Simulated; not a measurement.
# Cr2F12Mg2, PBE +U: a self-consistent calculation at fixed positions

Program: an electronic-structure code (development build), plane waves with its own PAW datasets. The cell matches entry 1525281 of the Crystallography Open Database, at 1.037 times its volume per atom.

## Input

Lengths are in Å, energies in eV and positions fractional. Keys for the starting density, mixing and convergence are left out.

```yaml
crystal:
  lattice:
    - [5.15285176, 2.97501025, 8.8684516]
    - [-2.57642588, 1.48750512, 4.4342258]
    - [0.0, -2.97500013, 4.4342258]
  atoms:
    - { symbol: Cr, position: [0.0, 0.0, 0.0] }
    - { symbol: Cr, position: [0.5, 0.0, 0.0] }
    - { symbol: F, position: [0.1225, 0.655, 0.86] }
    - { symbol: F, position: [0.6225, 0.655, 0.86] }
    - { symbol: F, position: [0.43, 0.245, 0.655] }
    - { symbol: F, position: [0.93, 0.245, 0.655] }
    - { symbol: F, position: [0.3275, 0.86, 0.245] }
    - { symbol: F, position: [0.8275, 0.86, 0.245] }
    - { symbol: F, position: [0.3775, 0.345, 0.14] }
    - { symbol: F, position: [0.8775, 0.345, 0.14] }
    - { symbol: F, position: [0.07, 0.755, 0.345] }
    - { symbol: F, position: [0.57, 0.755, 0.345] }
    - { symbol: F, position: [0.1725, 0.14, 0.755] }
    - { symbol: F, position: [0.6725, 0.14, 0.755] }
    - { symbol: Mg, position: [0.25, 0.5, 0.5] }
    - { symbol: Mg, position: [0.75, 0.5, 0.5] }
kpoints:
  mp_grid: { grid: [2, 4, 4], shift: [0.5, 0.0, 0.0] }
magnetization:
  spin_polarized: true
scf:
  occupations: { method: fermi_dirac }
hamiltonian:
  pseudopotentials: { kind: paw }
  xc: pbe
  hubbard:
    projectors: all-electron-ortho-atomic
    sites: [{ species: Cr, l: d, u_eff: 3.34 }]
basis:
  ecutwfc: 420
```

## Result

- Free energy: -20310.8112 eV per cell, -1269.4257 eV per atom (its zero depends on the PAW datasets)
- Energy extrapolated to zero smearing: -20310.8086 eV per cell
- Valence electrons: 132
- k-points at the start of the run: 16
- Spin: collinear
- Total spin moment of the cell: about 4.0 μB

Electrons near each atom are the smooth valence density's integral over a sphere (radii in Å: Cr 1.40, F 0.96, Mg 1.40). The spheres may overlap, only waves up to 11 Å⁻¹ are summed, and the values aren't ionic charges. The spin moments are the program's own, from other spheres that don't overlap.

| Atom | Electrons | Spin moment, μB |
|---|---|---|
| Cr 1 | 14.48 | 1.72 |
| Cr 2 | 14.48 | 1.72 |
| F 3 | 6.73 | -0.01 |
| F 4 | 6.73 | -0.01 |
| F 5 | 6.73 | -0.01 |
| F 6 | 6.73 | -0.01 |
| F 7 | 6.73 | -0.01 |
| F 8 | 6.73 | -0.01 |
| F 9 | 6.73 | -0.01 |
| F 10 | 6.73 | -0.01 |
| F 11 | 6.73 | -0.01 |
| F 12 | 6.73 | -0.01 |
| F 13 | 6.73 | -0.01 |
| F 14 | 6.73 | -0.01 |
| Mg 15 | 9.83 | 0.00 |
| Mg 16 | 9.83 | 0.00 |

Long-wave Fourier components of the smooth valence density, as its integral over the cell times exp(-iG·r), in electrons:

| h k l | d, Å | Re | Im |
|---|---|---|---|
| 2 1 1 | 4.434 | 10.6 | 0.00 |
| 0 0 1 | 4.231 | 8.22 | 0.00 |
| 2 0 0 | 4.231 | 8.22 | 0.00 |
| 0 1 0 | 4.231 | 8.22 | 0.00 |
| 2 1 0 | 3.706 | 49.8 | 0.00 |
| 0 1 1 | 3.706 | 49.9 | 0.00 |
| 2 0 1 | 3.706 | 49.8 | 0.00 |
| 4 1 1 | 2.667 | 18.1 | 0.00 |
| 2 2 1 | 2.667 | 18.1 | 0.00 |
| 2 1 2 | 2.667 | 18.1 | 0.00 |
| 2 0 -1 | 2.576 | 3.28 | 0.00 |
| 0 1 -1 | 2.576 | 3.28 | 0.00 |
| 2 -1 0 | 2.576 | 3.28 | 0.00 |
| 4 2 1 | 2.285 | 1.86 | 0.00 |

This state isn't known to be the ground state.
